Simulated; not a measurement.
# V2Ca6N6, PBE: a self-consistent calculation at fixed positions

Program: an electronic-structure code (development build), plane waves with its own PAW datasets. The cell is a slab in vacuum. It was generated, and needn't be a real material.

## Input

Lengths are in Å, energies in eV and positions fractional. Keys for the starting density, mixing and convergence are left out.

```yaml
crystal:
  lattice:
    - [6.645511, 0.0, 0.0]
    - [1.359154, -6.521934, 0.0]
    - [0.0, 0.0, 15.11391]
  atoms:
    - { symbol: V, position: [0.778879, 0.337629, 0.25441] }
    - { symbol: V, position: [0.191114, 0.706189, 0.077286] }
    - { symbol: Ca, position: [0.389155, 0.920624, 0.253855] }
    - { symbol: Ca, position: [0.611821, 0.116981, 0.084329] }
    - { symbol: Ca, position: [0.889099, 0.853693, 0.253434] }
    - { symbol: Ca, position: [0.098323, 0.160623, 0.086819] }
    - { symbol: Ca, position: [0.301421, 0.442387, 0.258465] }
    - { symbol: Ca, position: [0.671721, 0.617981, 0.09006] }
    - { symbol: "N", position: [0.603039, 0.160048, 0.250378] }
    - { symbol: "N", position: [0.383267, 0.866082, 0.085935] }
    - { symbol: "N", position: [0.313032, 0.452656, 0.078283] }
    - { symbol: "N", position: [0.672826, 0.601023, 0.2549] }
    - { symbol: "N", position: [0.930579, 0.83187, 0.084169] }
    - { symbol: "N", position: [0.051342, 0.212924, 0.258086] }
kpoints:
  mp_grid: { grid: [3, 3, 1], shift: [0.0, 0.5, 0.0] }
magnetization:
  spin_polarized: false
scf:
  occupations: { method: fermi_dirac }
  lower_state_search: "off"
hamiltonian:
  pseudopotentials: { kind: paw }
  xc: pbe
basis:
  ecutwfc: 420
```

## Result

- Free energy: -19039.9227 eV per cell, -1359.9945 eV per atom (its zero depends on the PAW datasets)
- Energy extrapolated to zero smearing: -19039.8908 eV per cell
- Valence electrons: 116
- k-points at the start of the run: 5
- Spin: not polarised

Electrons near each atom are the smooth valence density's integral over a sphere (radii in Å: V 1.40, Ca 1.40, N 1.02). The spheres may overlap, only waves up to 11 Å⁻¹ are summed, and the values aren't ionic charges.

| Atom | Electrons |
|---|---|
| V 1 | 13.42 |
| V 2 | 13.66 |
| Ca 3 | 8.55 |
| Ca 4 | 8.51 |
| Ca 5 | 8.52 |
| Ca 6 | 8.50 |
| Ca 7 | 8.48 |
| Ca 8 | 8.61 |
| N 9 | 4.86 |
| N 10 | 4.88 |
| N 11 | 4.85 |
| N 12 | 4.88 |
| N 13 | 4.87 |
| N 14 | 4.76 |

Long-wave Fourier components of the smooth valence density, as its integral over the cell times exp(-iG·r), in electrons:

| h k l | d, Å | Re | Im |
|---|---|---|---|
| 0 0 1 | 15.114 | 47.3 | -85.1 |
| 0 0 2 | 7.557 | -26.8 | -43.0 |
| 0 1 0 | 6.522 | 0.70 | 2.44 |
| 1 0 0 | 6.506 | -2.49 | 0.61 |
| 0 1 1 | 5.988 | -0.86 | 9.83 |
| 0 1 -1 | 5.988 | 5.33 | 9.33 |
| 1 0 1 | 5.976 | 5.18 | -5.26 |
| 1 0 -1 | 5.976 | -5.84 | -10.1 |
| 1 1 0 | 5.163 | 10.1 | -0.07 |
| 0 0 3 | 5.038 | 3.52 | -0.05 |
| 0 1 2 | 4.937 | 11.2 | 10.3 |
| 0 1 -2 | 4.937 | -6.76 | 15.7 |
| 1 0 2 | 4.930 | -4.07 | -13.2 |
| 1 0 -2 | 4.930 | 8.18 | -14.5 |

This state isn't known to be the ground state.
